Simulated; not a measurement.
# Re8Sc4, PBEsol: a self-consistent calculation at fixed positions

Program: an electronic-structure code (development build), plane waves with its own PAW datasets. The cell is a slab in vacuum. It was generated, and needn't be a real material.

## Input

Lengths are in Å, energies in eV and positions fractional. Keys for the starting density, mixing and convergence are left out.

```yaml
crystal:
  lattice:
    - [5.342684, 0.0, 0.0]
    - [-2.679918, 4.631049, 0.0]
    - [0.0, 0.0, 25.40759803]
  atoms:
    - { symbol: Re, position: [0.001684, 0.984611, 0.66545441] }
    - { symbol: Re, position: [0.970558, 0.001159, 0.48999294] }
    - { symbol: Sc, position: [0.389808, 0.717454, 0.3345456] }
    - { symbol: Sc, position: [0.653748, 0.308846, 0.51263938] }
    - { symbol: Sc, position: [0.326273, 0.643918, 0.47082957] }
    - { symbol: Sc, position: [0.639046, 0.330742, 0.64315529] }
    - { symbol: Re, position: [0.796455, 0.654143, 0.41212339] }
    - { symbol: Re, position: [0.1638, 0.814255, 0.57521435] }
    - { symbol: Re, position: [0.334142, 0.17444, 0.40257072] }
    - { symbol: Re, position: [0.155215, 0.318755, 0.58391628] }
    - { symbol: Re, position: [0.84535, 0.16582, 0.41034427] }
    - { symbol: Re, position: [0.656285, 0.821683, 0.57587386] }
kpoints:
  mp_grid: { grid: [4, 4, 1], shift: [0.0, 0.0, 0.0] }
magnetization:
  spin_polarized: false
scf:
  occupations: { method: gaussian, width: 0.1472 }
  lower_state_search: "off"
hamiltonian:
  pseudopotentials: { kind: paw }
  xc: pbesol
efield:
  axis: 3
  dipole_correction: true
basis:
  ecutwfc: 420
```

## Result

- Free energy: -94335.2211 eV per cell, -7861.2684 eV per atom (its zero depends on the PAW datasets)
- Energy extrapolated to zero smearing: -94335.1442 eV per cell
- Valence electrons: 164
- k-points at the start of the run: 10
- Spin: not polarised

Electrons near each atom are the smooth valence density's integral over a sphere (radii in Å: Re 1.40, Sc 1.40). The spheres may overlap, only waves up to 11 Å⁻¹ are summed, and the values aren't ionic charges.

| Atom | Electrons |
|---|---|
| Re 1 | 13.47 |
| Re 2 | 13.88 |
| Sc 3 | 9.29 |
| Sc 4 | 9.55 |
| Sc 5 | 9.57 |
| Sc 6 | 9.41 |
| Re 7 | 13.75 |
| Re 8 | 13.67 |
| Re 9 | 13.62 |
| Re 10 | 13.70 |
| Re 11 | 13.80 |
| Re 12 | 13.72 |

Long-wave Fourier components of the smooth valence density, as its integral over the cell times exp(-iG·r), in electrons:

| h k l | d, Å | Re | Im |
|---|---|---|---|
| 0 0 1 | 25.408 | -133 | 6.70 |
| 0 0 2 | 12.704 | 61.8 | -6.23 |
| 0 0 3 | 8.469 | 3.59 | -0.82 |
| 0 0 4 | 6.352 | -33.0 | 6.83 |
| 0 0 5 | 5.082 | 29.9 | -5.42 |
| 1 -1 0 | 4.632 | 21.0 | 3.32 |
| 0 1 0 | 4.631 | 18.0 | 0.34 |
| 1 0 0 | 4.624 | 12.2 | 3.28 |
| 1 -1 1 | 4.557 | -10.9 | 4.77 |
| 1 -1 -1 | 4.557 | -21.5 | -11.2 |
| 0 1 1 | 4.556 | -10.7 | 7.50 |
| 0 1 -1 | 4.556 | -16.3 | -6.78 |
| 1 0 1 | 4.550 | -11.4 | 8.05 |
| 1 0 -1 | 4.550 | -9.40 | -15.3 |

This state isn't known to be the ground state.
